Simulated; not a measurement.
# ZnAg, a composed functional +U: a self-consistent calculation at fixed positions

Program: an electronic-structure code (development build), plane waves with its own PAW datasets. The cell is a known structure type with other elements put in, then strained and with its atoms displaced. It was generated, and needn't be a real material.

## Input

Lengths are in Å, energies in eV and positions fractional. Keys for the starting density, mixing and convergence are left out.

```yaml
crystal:
  lattice:
    - [3.186879, -0.002492, 0.000497]
    - [-0.002492, 3.179958, 0.001921]
    - [0.000497, 0.001921, 3.18354]
  atoms:
    - { symbol: Zn, position: [0.566703, 0.520208, 0.423663] }
    - { symbol: Ag, position: [0.044996, 0.020834, 0.023428] }
kpoints:
  mp_grid: { grid: [6, 6, 6], shift: [0.5, 0.0, 0.5] }
magnetization:
  spin_polarized: false
scf:
  occupations: { method: gaussian, width: 0.0881 }
  lower_state_search: "off"
hamiltonian:
  pseudopotentials: { kind: paw }
  xc: { exchange: pbe, correlation: pbe }
  hubbard:
    projectors: all-electron-ortho-atomic
    sites: [{ species: Zn, l: d, u_eff: 9.69 }]
basis:
  ecutwfc: 420
```

## Result

- Free energy: -10909.4451 eV per cell, -5454.7226 eV per atom (its zero depends on the PAW datasets)
- Energy extrapolated to zero smearing: -10909.4438 eV per cell
- Valence electrons: 31
- k-points at the start of the run: 108
- Spin: not polarised

Electrons near each atom are the smooth valence density's integral over a sphere (radii in Å: Zn 1.40, Ag 1.40). The spheres may overlap, only waves up to 11 Å⁻¹ are summed, and the values aren't ionic charges.

| Atom | Electrons |
|---|---|
| Zn 1 | 11.34 |
| Ag 2 | 18.18 |

Eigenvalues of the Hubbard occupation matrices (for one spin):

- Zn 1 3d: 1.00 1.00 1.00 1.00 1.00

Long-wave Fourier components of the smooth valence density, as its integral over the cell times exp(-iG·r), in electrons:

| h k l | d, Å | Re | Im |
|---|---|---|---|
| 1 0 0 | 3.187 | 4.69 | -0.12 |
| 0 0 1 | 3.183 | 5.29 | -5.98 |
| 0 1 0 | 3.180 | 4.40 | -0.61 |
| 1 -1 0 | 2.253 | 16.2 | -3.47 |
| 1 0 1 | 2.253 | 15.7 | -3.60 |
| 1 0 -1 | 2.252 | 13.9 | -6.77 |
| 0 1 1 | 2.251 | 15.8 | -0.23 |
| 1 1 0 | 2.249 | 14.8 | -7.50 |
| 0 1 -1 | 2.248 | 15.4 | -3.83 |
| 1 -1 -1 | 1.839 | 3.12 | 4.12 |
| 1 -1 1 | 1.838 | 1.20 | -3.29 |
| 1 1 1 | 1.838 | 0.31 | -3.53 |
| 1 1 -1 | 1.836 | 4.03 | 3.15 |
| 2 0 0 | 1.593 | 8.32 | -6.94 |

This state isn't known to be the ground state.
